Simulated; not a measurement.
# P2Tl2O8, r2SCAN: a self-consistent calculation at fixed positions

Program: an electronic-structure code (development build), plane waves with its own PAW datasets. The cell is a slab in vacuum. It was generated, and needn't be a real material.

## Input

Lengths are in Å, energies in eV and positions fractional. Keys for the starting density, mixing and convergence are left out.

```yaml
crystal:
  lattice:
    - [4.887827, 0.0, 0.0]
    - [1.091555, -11.518297, 0.0]
    - [0.0, 0.0, 19.14523331]
  atoms:
    - { symbol: P, position: [0.189252, 0.555787, 0.52011867] }
    - { symbol: P, position: [0.274255, 0.139904, 0.47685354] }
    - { symbol: Tl, position: [0.218781, 0.852348, 0.49883776] }
    - { symbol: Tl, position: [0.727675, 0.348522, 0.49803798] }
    - { symbol: O, position: [0.146148, 0.663815, 0.46790911] }
    - { symbol: O, position: [0.303788, 0.035583, 0.52814455] }
    - { symbol: O, position: [0.559582, 0.17521, 0.45865873] }
    - { symbol: O, position: [0.893367, 0.519486, 0.53796363] }
    - { symbol: O, position: [0.877547, 0.89456, 0.44397474] }
    - { symbol: O, position: [0.091797, 0.245444, 0.51083302] }
    - { symbol: O, position: [0.578641, 0.802347, 0.55602526] }
    - { symbol: O, position: [0.36261, 0.450199, 0.48333672] }
kpoints:
  mp_grid: { grid: [4, 2, 1], shift: [0.5, 0.5, 0.0] }
magnetization:
  spin_polarized: false
scf:
  occupations: { method: cold, width: 0.0756 }
  lower_state_search: "off"
hamiltonian:
  pseudopotentials: { kind: paw }
  xc: r2scan
efield:
  axis: 3
  dipole_correction: true
basis:
  ecutwfc: 500
```

## Result

- Free energy: -28970.1238 eV per cell, -2414.1770 eV per atom (its zero depends on the PAW datasets)
- Energy extrapolated to zero smearing: -28970.1233 eV per cell
- Valence electrons: 84
- k-points at the start of the run: 4
- Spin: not polarised

Electrons near each atom are the smooth valence density's integral over a sphere (radii in Å: P 1.39, Tl 1.40, O 0.95). The spheres may overlap, only waves up to 11 Å⁻¹ are summed, and the values aren't ionic charges.

| Atom | Electrons |
|---|---|
| P 1 | 7.40 |
| P 2 | 7.88 |
| Tl 3 | 11.37 |
| Tl 4 | 11.24 |
| O 5 | 5.72 |
| O 6 | 5.79 |
| O 7 | 5.81 |
| O 8 | 5.75 |
| O 9 | 5.40 |
| O 10 | 5.83 |
| O 11 | 5.33 |
| O 12 | 5.83 |

Long-wave Fourier components of the smooth valence density, as its integral over the cell times exp(-iG·r), in electrons:

| h k l | d, Å | Re | Im |
|---|---|---|---|
| 0 0 1 | 19.145 | -81.4 | -0.82 |
| 0 1 0 | 11.518 | -0.29 | -1.06 |
| 0 1 1 | 9.870 | -0.83 | -0.15 |
| 0 1 -1 | 9.870 | 2.06 | 3.17 |
| 0 0 2 | 9.573 | 74.0 | 1.54 |
| 0 1 2 | 7.362 | 1.10 | 0.22 |
| 0 1 -2 | 7.362 | -4.08 | -5.67 |
| 0 0 3 | 6.382 | -63.0 | -2.06 |
| 0 2 0 | 5.759 | -3.84 | 12.6 |
| 0 1 3 | 5.582 | -0.54 | 0.83 |
| 0 1 -3 | 5.582 | 5.94 | 8.00 |
| 0 2 1 | 5.515 | 3.34 | -11.1 |
| 0 2 -1 | 5.515 | 4.08 | -13.5 |
| 0 2 2 | 4.935 | -2.65 | 9.08 |

This state isn't known to be the ground state.
